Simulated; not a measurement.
# Th2Sb2, a composed functional: a self-consistent calculation at fixed positions

Program: an electronic-structure code (development build), plane waves with its own PAW datasets. The cell is strained, with displaced atoms. It was generated, and needn't be a real material.

## Input

Lengths are in Å, energies in eV and positions fractional. Keys for the starting density, mixing and convergence are left out.

```yaml
crystal:
  lattice:
    - [-3.09182, 6.260972, 3.201277]
    - [3.104248, -0.007267, 3.22824]
    - [3.14922, 3.185305, -0.052239]
  atoms:
    - { symbol: Th, position: [0.004656, 0.000461, 0.002914] }
    - { symbol: Th, position: [0.499395, 0.507278, 0.996332] }
    - { symbol: Sb, position: [0.249138, 0.733315, 0.52281] }
    - { symbol: Sb, position: [0.749059, 0.237112, 0.511079] }
kpoints:
  mp_grid: { grid: [2, 3, 3], shift: [0, 0, 0] }
magnetization:
  spin_polarized: false
scf:
  occupations: { method: fermi_dirac, width: 0.1395 }
hamiltonian:
  pseudopotentials: { kind: paw }
  xc:
    exchange: pbe
    correlation: pbe
    exx: { coeff: 0.324, omega: 0.14 }
basis:
  ecutwfc: 420
```

## Result

The hybrid ran on the mesh above. Its free energy and density were then corrected to a 3×5×5 mesh, by adding the change that a PBE run showed between the two meshes.

- Free energy: -39457.9325 eV per cell, -9864.4831 eV per atom (its zero depends on the PAW datasets)
- Valence electrons: 54
- k-points at the start of the run: 10
- Spin: not polarised

Electrons near each atom are the smooth valence density's integral over a sphere (radii in Å: Th 1.40, Sb 1.40). The spheres may overlap, only waves up to 11 Å⁻¹ are summed, and the values aren't ionic charges.

| Atom | Electrons |
|---|---|
| Th 1 | 8.41 |
| Th 2 | 8.41 |
| Sb 3 | 13.38 |
| Sb 4 | 13.36 |

Long-wave Fourier components of the smooth valence density, as its integral over the cell times exp(-iG·r), in electrons:

| h k l | d, Å | Re | Im |
|---|---|---|---|
| 1 0 0 | 7.273 | -0.01 | -0.32 |
| 0 1 0 | 3.895 | -0.25 | 0.23 |
| 1 0 1 | 3.857 | 0.79 | -0.52 |
| 0 1 1 | 3.781 | -0.53 | 0.02 |
| 0 0 1 | 3.727 | -10.0 | 2.27 |
| 1 -1 0 | 3.656 | -10.2 | 1.95 |
| 1 1 1 | 3.648 | -10.2 | -0.20 |
| 2 0 0 | 3.636 | -10.3 | -0.50 |
| 1 1 0 | 3.247 | 27.5 | 1.54 |
| 2 0 1 | 3.159 | 26.6 | -1.94 |
| 1 -1 -1 | 3.123 | 26.3 | 0.42 |
| 1 0 -1 | 2.954 | -0.65 | -0.04 |
| 2 1 1 | 2.909 | 0.43 | -0.23 |
| 2 -1 0 | 2.869 | 0.21 | -0.39 |

This state isn't known to be the ground state.
